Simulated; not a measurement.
# Te4Th2I4, B3LYP: a self-consistent calculation at fixed positions

Program: an electronic-structure code (development build), plane waves with its own PAW datasets. The cell matches entry 1526370 of the Crystallography Open Database, at 0.996 times its volume per atom.

## Input

Lengths are in Å, energies in eV and positions fractional. Keys for the starting density, mixing and convergence are left out.

```yaml
crystal:
  lattice:
    - [7.631149, 0.0, 0.0]
    - [3.815575, -7.157822, 0.0]
    - [2.79909, 0.0, -7.190426]
  atoms:
    - { symbol: Te, position: [0.1343, 0.0, 0.6549] }
    - { symbol: Te, position: [0.8657, 0.0, 0.3451] }
    - { symbol: Th, position: [0.1415, 0.717, 0.0] }
    - { symbol: Th, position: [0.8585, 0.283, 0.0] }
    - { symbol: Te, position: [0.6537, 0.0, 0.125] }
    - { symbol: Te, position: [0.3463, 0.0, 0.875] }
    - { symbol: I, position: [0.4366, 0.5846, 0.2549] }
    - { symbol: I, position: [0.9788, 0.5846, 0.7451] }
    - { symbol: I, position: [0.5634, 0.4154, 0.7451] }
    - { symbol: I, position: [0.0212, 0.4154, 0.2549] }
kpoints:
  mp_grid: { grid: [2, 2, 2], shift: [0, 0, 0] }
magnetization:
  spin_polarized: false
scf:
  occupations: { method: fermi_dirac }
hamiltonian:
  pseudopotentials: { kind: paw }
  xc: b3lyp
basis:
  ecutwfc: 420
```

## Result

The hybrid ran on the mesh above. Its free energy and density were then corrected to a 3×3×3 mesh, by adding the change that a BLYP run showed between the two meshes.

- Free energy: -84598.6187 eV per cell, -8459.8619 eV per atom (its zero depends on the PAW datasets)
- Valence electrons: 156
- k-points at the start of the run: 6
- Spin: not polarised

Electrons near each atom are the smooth valence density's integral over a sphere (radii in Å: Te 1.40, Th 1.40, I 1.40). The spheres may overlap, only waves up to 11 Å⁻¹ are summed, and the values aren't ionic charges.

| Atom | Electrons |
|---|---|
| Te 1 | 14.16 |
| Te 2 | 14.16 |
| Th 3 | 8.43 |
| Th 4 | 8.43 |
| Te 5 | 14.17 |
| Te 6 | 14.17 |
| I 7 | 15.18 |
| I 8 | 15.18 |
| I 9 | 15.18 |
| I 10 | 15.18 |

Long-wave Fourier components of the smooth valence density, as its integral over the cell times exp(-iG·r), in electrons:

| h k l | d, Å | Re | Im |
|---|---|---|---|
| 0 0 1 | 7.190 | 21.1 | 0.00 |
| 0 1 0 | 7.158 | 0.66 | 0.00 |
| 1 0 0 | 6.369 | 15.9 | 0.00 |
| 1 1 0 | 6.369 | 15.9 | 0.00 |
| 1 0 1 | 5.792 | 6.96 | 0.00 |
| 1 1 1 | 5.792 | 6.96 | 0.00 |
| 0 1 1 | 5.073 | 2.22 | 0.00 |
| 0 1 -1 | 5.073 | 2.22 | 0.00 |
| 1 0 -1 | 4.146 | -25.4 | 0.00 |
| 1 1 -1 | 4.146 | -25.4 | 0.00 |
| 1 2 0 | 3.962 | -12.7 | 0.00 |
| 1 -1 0 | 3.962 | -12.7 | 0.00 |
| 1 -1 1 | 3.811 | 34.2 | 0.00 |
| 1 2 1 | 3.811 | 34.2 | 0.00 |

This state isn't known to be the ground state.
